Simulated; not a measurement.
# HgY, HSE06 with spin-orbit coupling: a self-consistent calculation at fixed positions

Program: an electronic-structure code (development build), plane waves with its own PAW datasets. The cell is a known structure type with other elements put in, then strained and with its atoms displaced. It was generated, and needn't be a real material.

## Input

Lengths are in Å, energies in eV and positions fractional. Keys for the starting density, mixing and convergence are left out.

```yaml
crystal:
  lattice:
    - [3.703465, 0.016267, 0.003934]
    - [0.016267, 3.736712, -0.015341]
    - [0.003934, -0.015341, 3.720271]
  atoms:
    - { symbol: Hg, position: [0.053032, 0.013925, 0.918875] }
    - { symbol: "Y", position: [0.4731, 0.465747, 0.425024] }
kpoints:
  mp_grid: { grid: [3, 3, 3], shift: [0, 0, 0] }
magnetization:
  noncollinear: true
  spin_orbit: true
scf:
  occupations: { method: fermi_dirac }
hamiltonian:
  pseudopotentials: { kind: paw_fr }
  xc: hse06
basis:
  ecutwfc: 420
```

## Result

The hybrid ran on the mesh above. Its free energy and density were then corrected to a 5×5×5 mesh, by adding the change that a PBE run showed between the two meshes.

- Free energy: -17683.3962 eV per cell, -8841.6981 eV per atom (its zero depends on the PAW datasets)
- Valence electrons: 31
- k-points at the start of the run: 14
- Spin: spinor wavefunctions, with every site's spin moment under 0.01 μB

Electrons near each atom are the smooth valence density's integral over a sphere (radii in Å: Hg 1.40, Y 1.40). The spheres may overlap, only waves up to 11 Å⁻¹ are summed, and the values aren't ionic charges.

| Atom | Electrons |
|---|---|
| Hg 1 | 18.73 |
| Y 2 | 8.76 |

Long-wave Fourier components of the smooth valence density, as its integral over the cell times exp(-iG·r), in electrons:

| h k l | d, Å | Re | Im |
|---|---|---|---|
| 0 1 0 | 3.736 | 8.29 | -2.68 |
| 0 0 1 | 3.720 | 7.02 | 4.22 |
| 1 0 0 | 3.703 | 7.46 | -5.88 |
| 0 1 -1 | 2.647 | 13.4 | -7.35 |
| 1 1 0 | 2.642 | 14.2 | -2.89 |
| 1 0 1 | 2.627 | 14.3 | 4.54 |
| 0 1 1 | 2.626 | 13.4 | 7.27 |
| 1 0 -1 | 2.622 | 11.5 | -9.49 |
| 1 -1 0 | 2.619 | 15.0 | -2.87 |
| 1 1 -1 | 2.158 | 1.76 | -6.58 |
| 1 1 1 | 2.150 | 6.29 | -1.77 |
| 1 -1 1 | 2.149 | 5.19 | 0.85 |
| 1 -1 -1 | 2.134 | 3.28 | -4.15 |
| 0 2 0 | 1.868 | 8.98 | -0.19 |

This state isn't known to be the ground state.
